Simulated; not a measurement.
# Pb2Li3S2, a composed functional: a self-consistent calculation at fixed positions

Program: an electronic-structure code (development build), plane waves with its own PAW datasets. The cell is a known structure type with other elements put in, then strained and with its atoms displaced. It was generated, and needn't be a real material.

## Input

Lengths are in Å, energies in eV and positions fractional. Keys for the starting density, mixing and convergence are left out.

```yaml
crystal:
  lattice:
    - [2.850466, -1.605108, -4.664473]
    - [0.000395, 3.280811, -4.689187]
    - [2.850158, 1.605386, 4.664186]
  atoms:
    - { symbol: Pb, position: [0.997521, 0.010954, 0.00606] }
    - { symbol: Pb, position: [0.50632, 0.496668, 0.50588] }
    - { symbol: Li, position: [0.503299, 0.003755, 0.509353] }
    - { symbol: Li, position: [0.996816, 0.496971, 0.496894] }
    - { symbol: Li, position: [0.002056, 0.996405, 0.505092] }
    - { symbol: S, position: [0.285348, 0.280458, 0.856979] }
    - { symbol: S, position: [0.724701, 0.713529, 0.150114] }
kpoints:
  mp_grid: { grid: [2, 2, 2], shift: [0, 0, 0] }
magnetization:
  spin_polarized: false
scf:
  occupations: { method: methfessel_paxton, width: 0.0377 }
hamiltonian:
  pseudopotentials: { kind: paw }
  xc:
    exchange: hjs_pbesol
    correlation: pbesol
    exx: { coeff: 0.347, omega: 0.23 }
basis:
  ecutwfc: 420
```

## Result

The hybrid ran on the mesh above. Its free energy and density were then corrected to a 4×4×4 mesh, by adding the change that a PBEsol run showed between the two meshes.

- Free energy: -26027.2423 eV per cell, -3718.1775 eV per atom (its zero depends on the PAW datasets)
- Valence electrons: 49
- k-points at the start of the run: 8
- Spin: not polarised

Electrons near each atom are the smooth valence density's integral over a sphere (radii in Å: Pb 1.40, Li 1.40, S 1.32). The spheres may overlap, only waves up to 11 Å⁻¹ are summed, and the values aren't ionic charges.

| Atom | Electrons |
|---|---|
| Pb 1 | 11.90 |
| Pb 2 | 11.91 |
| Li 3 | 3.14 |
| Li 4 | 3.13 |
| Li 5 | 3.16 |
| S 6 | 5.25 |
| S 7 | 5.25 |

Long-wave Fourier components of the smooth valence density, as its integral over the cell times exp(-iG·r), in electrons:

| h k l | d, Å | Re | Im |
|---|---|---|---|
| 1 1 -1 | 4.672 | 0.20 | -0.39 |
| 0 0 1 | 4.638 | -1.71 | 0.04 |
| 1 0 0 | 4.638 | 0.71 | 0.69 |
| 0 1 0 | 4.628 | 0.52 | -1.02 |
| 1 1 0 | 4.039 | 9.65 | -0.56 |
| 0 1 -1 | 4.038 | 9.76 | -0.23 |
| 1 0 -1 | 3.989 | 9.76 | 0.58 |
| 1 2 -1 | 2.861 | 17.2 | -0.39 |
| 1 0 1 | 2.850 | 15.4 | -1.02 |
| 2 1 -1 | 2.848 | 17.1 | -0.23 |
| 1 1 -2 | 2.848 | 15.2 | 0.65 |
| 0 1 1 | 2.828 | 15.2 | -0.60 |
| 1 -1 0 | 2.828 | 16.9 | -0.14 |
| 2 2 -1 | 2.442 | -5.37 | -0.54 |

This state isn't known to be the ground state.
